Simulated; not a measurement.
# Rh3Ga2Nd, PBE: a self-consistent calculation at fixed positions

Program: an electronic-structure code (development build), plane waves with its own PAW datasets. The cell is a known structure type with other elements put in, then strained and with its atoms displaced. It was generated, and needn't be a real material.

## Input

Lengths are in Å, energies in eV and positions fractional. Keys for the starting density, mixing and convergence are left out.

```yaml
crystal:
  lattice:
    - [5.82213, 0.007605, -0.006764]
    - [-2.904479, 5.088361, -0.080475]
    - [-0.003875, -0.055469, 3.35347]
  atoms:
    - { symbol: Rh, position: [0.515855, 0.084644, 0.585461] }
    - { symbol: Rh, position: [0.491615, 0.539957, 0.466459] }
    - { symbol: Rh, position: [0.972772, 0.4877, 0.51263] }
    - { symbol: Ga, position: [0.358109, 0.685704, 0.960929] }
    - { symbol: Ga, position: [0.682205, 0.34195, 0.065554] }
    - { symbol: Nd, position: [0.042196, 0.037909, 0.023729] }
kpoints:
  mp_grid: { grid: [4, 4, 5], shift: [0.0, 0.0, 0.0] }
magnetization:
  spin_polarized: false
scf:
  occupations: { method: fermi_dirac }
hamiltonian:
  pseudopotentials: { kind: paw }
  xc: pbe
basis:
  ecutwfc: 420
```

## Result

- Free energy: -34104.0651 eV per cell, -5684.0109 eV per atom (its zero depends on the PAW datasets)
- Energy extrapolated to zero smearing: -34103.7317 eV per cell
- Valence electrons: 91
- k-points at the start of the run: 42
- Spin: not polarised

Electrons near each atom are the smooth valence density's integral over a sphere (radii in Å: Rh 1.40, Ga 1.40, Nd 1.40). The spheres may overlap, only waves up to 11 Å⁻¹ are summed, and the values aren't ionic charges.

| Atom | Electrons |
|---|---|
| Rh 1 | 16.83 |
| Rh 2 | 16.66 |
| Rh 3 | 16.70 |
| Ga 4 | 12.94 |
| Ga 5 | 13.86 |
| Nd 6 | 11.51 |

Long-wave Fourier components of the smooth valence density, as its integral over the cell times exp(-iG·r), in electrons:

| h k l | d, Å | Re | Im |
|---|---|---|---|
| 0 1 0 | 5.090 | -16.4 | -6.39 |
| 1 0 0 | 5.059 | -16.2 | 1.89 |
| 1 -1 0 | 5.048 | -14.6 | -2.89 |
| 0 0 1 | 3.352 | -7.66 | 1.85 |
| 1 1 0 | 2.935 | 14.6 | -5.30 |
| 1 -2 0 | 2.929 | 19.6 | -12.0 |
| 2 -1 0 | 2.911 | 13.5 | -7.85 |
| 0 1 -1 | 2.843 | 12.3 | -3.62 |
| 1 0 -1 | 2.818 | 1.80 | 0.10 |
| 1 -1 1 | 2.811 | 4.17 | -5.38 |
| 1 -1 -1 | 2.774 | 7.93 | 9.64 |
| 1 0 1 | 2.771 | 9.33 | -5.86 |
| 0 1 1 | 2.758 | 8.07 | 8.32 |
| 0 2 0 | 2.545 | 17.0 | -11.8 |

This state isn't known to be the ground state.
